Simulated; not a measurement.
# InP, a composed functional: a self-consistent calculation at fixed positions

Program: an electronic-structure code (development build), plane waves with its own PAW datasets. The cell is a known structure type with other elements put in, at an estimated volume. It was generated, and needn't be a real material.

## Input

Lengths are in Å, energies in eV and positions fractional. Keys for the starting density, mixing and convergence are left out.

```yaml
crystal:
  lattice:
    - [0.0, 2.978419, 2.978419]
    - [2.978419, 0.0, 2.978419]
    - [2.978419, 2.978419, 0.0]
  atoms:
    - { symbol: In, position: [0.0, 0.0, 0.0] }
    - { symbol: P, position: [0.25, 0.25, 0.25] }
kpoints:
  mp_grid: { grid: [5, 5, 5], shift: [0.0, 0.0, 0.0] }
magnetization:
  spin_polarized: false
scf:
  occupations: { method: fermi_dirac }
  lower_state_search: "off"
hamiltonian:
  pseudopotentials: { kind: paw }
  xc:
    exchange: { pbe: { weight: 1.0, kappa: 0.726, mu: 0.1348 } }
    correlation: lda
basis:
  ecutwfc: 420
```

## Result

- Free energy: -6336.6014 eV per cell, -3168.3007 eV per atom (its zero depends on the PAW datasets)
- Energy extrapolated to zero smearing: -6336.6003 eV per cell
- Valence electrons: 18
- k-points at the start of the run: 10
- Spin: not polarised

Electrons near each atom are the smooth valence density's integral over a sphere (radii in Å: In 1.40, P 1.39). The spheres may overlap, only waves up to 11 Å⁻¹ are summed, and the values aren't ionic charges.

| Atom | Electrons |
|---|---|
| In 1 | 11.54 |
| P 2 | 4.55 |

Long-wave Fourier components of the smooth valence density, as its integral over the cell times exp(-iG·r), in electrons:

| h k l | d, Å | Re | Im |
|---|---|---|---|
| 0 0 1 | 3.439 | 8.41 | -2.39 |
| 0 1 0 | 3.439 | 8.41 | -2.39 |
| 1 0 0 | 3.439 | 8.41 | -2.39 |
| 1 1 1 | 3.439 | 8.41 | 2.39 |
| 0 1 1 | 2.978 | 5.73 | 0.00 |
| 1 0 1 | 2.978 | 5.73 | 0.00 |
| 1 1 0 | 2.978 | 5.73 | 0.00 |
| 1 2 1 | 2.106 | 5.57 | 0.00 |
| 2 1 1 | 2.106 | 5.57 | 0.00 |
| 0 1 -1 | 2.106 | 5.57 | 0.00 |
| 1 0 -1 | 2.106 | 5.57 | 0.00 |
| 1 1 2 | 2.106 | 5.57 | 0.00 |
| 1 -1 0 | 2.106 | 5.57 | 0.00 |
| 1 1 -1 | 1.796 | 3.97 | -0.01 |

This state isn't known to be the ground state.
